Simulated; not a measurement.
# Au2Si2Ce, PBE: a self-consistent calculation at fixed positions

Program: an electronic-structure code (development build), plane waves with its own PAW datasets. The cell is strained, with displaced atoms. It was generated, and needn't be a real material.

## Input

Lengths are in Å, energies in eV and positions fractional. Keys for the starting density, mixing and convergence are left out.

```yaml
crystal:
  lattice:
    - [-0.105985, 4.329504, -0.038134]
    - [4.31037, -0.105985, 0.008079]
    - [2.092631, 2.156893, -5.152374]
  atoms:
    - { symbol: Au, position: [0.711926, 0.275355, 0.484014] }
    - { symbol: Au, position: [0.32587, 0.76894, 0.489427] }
    - { symbol: Si, position: [0.382085, 0.391011, 0.210762] }
    - { symbol: Si, position: [0.543756, 0.59126, 0.811541] }
    - { symbol: Ce, position: [0.026007, 0.021046, 0.981434] }
kpoints:
  mp_grid: { grid: [5, 5, 4], shift: [0.0, 0.0, 0.5] }
magnetization:
  spin_polarized: true
scf:
  occupations: { method: cold, width: 0.0163 }
hamiltonian:
  pseudopotentials: { kind: paw }
  xc: pbe
basis:
  ecutwfc: 420
```

## Result

- Free energy: -34147.5086 eV per cell, -6829.5017 eV per atom (its zero depends on the PAW datasets)
- Energy extrapolated to zero smearing: -34147.5087 eV per cell
- Valence electrons: 58
- k-points at the start of the run: 50
- Spin: collinear
- Total spin moment of the cell: about 0.6 μB

Electrons near each atom are the smooth valence density's integral over a sphere (radii in Å: Au 1.40, Si 1.40, Ce 1.40). The spheres may overlap, only waves up to 11 Å⁻¹ are summed, and the values aren't ionic charges. The spin moments are the program's own, from other spheres that don't overlap.

| Atom | Electrons | Spin moment, μB |
|---|---|---|
| Au 1 | 18.02 | 0.00 |
| Au 2 | 18.07 | 0.00 |
| Si 3 | 3.76 | 0.00 |
| Si 4 | 3.80 | 0.00 |
| Ce 5 | 9.33 | 0.58 |

Long-wave Fourier components of the smooth valence density, as the integral over the cell of the density times exp(-iG·r), in electrons:

| h k l | d, Å | Re | Im |
|---|---|---|---|
| 0 0 1 | 5.137 | -21.7 | -1.78 |
| 1 0 1 | 4.011 | 14.3 | -1.22 |
| 0 1 0 | 3.976 | 2.86 | -0.99 |
| 0 1 1 | 3.967 | 3.56 | -0.08 |
| 1 0 0 | 3.962 | -6.65 | -0.72 |
| 1 -1 0 | 3.129 | -15.3 | -0.19 |
| 1 1 1 | 2.980 | -15.1 | 3.46 |
| 1 0 2 | 2.708 | -3.81 | -0.09 |
| 1 -1 1 | 2.690 | 23.4 | 2.37 |
| 0 1 -1 | 2.684 | 4.66 | -1.04 |
| 0 1 2 | 2.676 | 4.28 | 0.34 |
| 1 0 -1 | 2.662 | 10.4 | -2.37 |
| 1 -1 -1 | 2.655 | 23.5 | -1.58 |
| 1 1 2 | 2.588 | 22.4 | -1.88 |

This state isn't known to be the ground state. An open f shell has many self-consistent states, and a run often ends in a higher one.
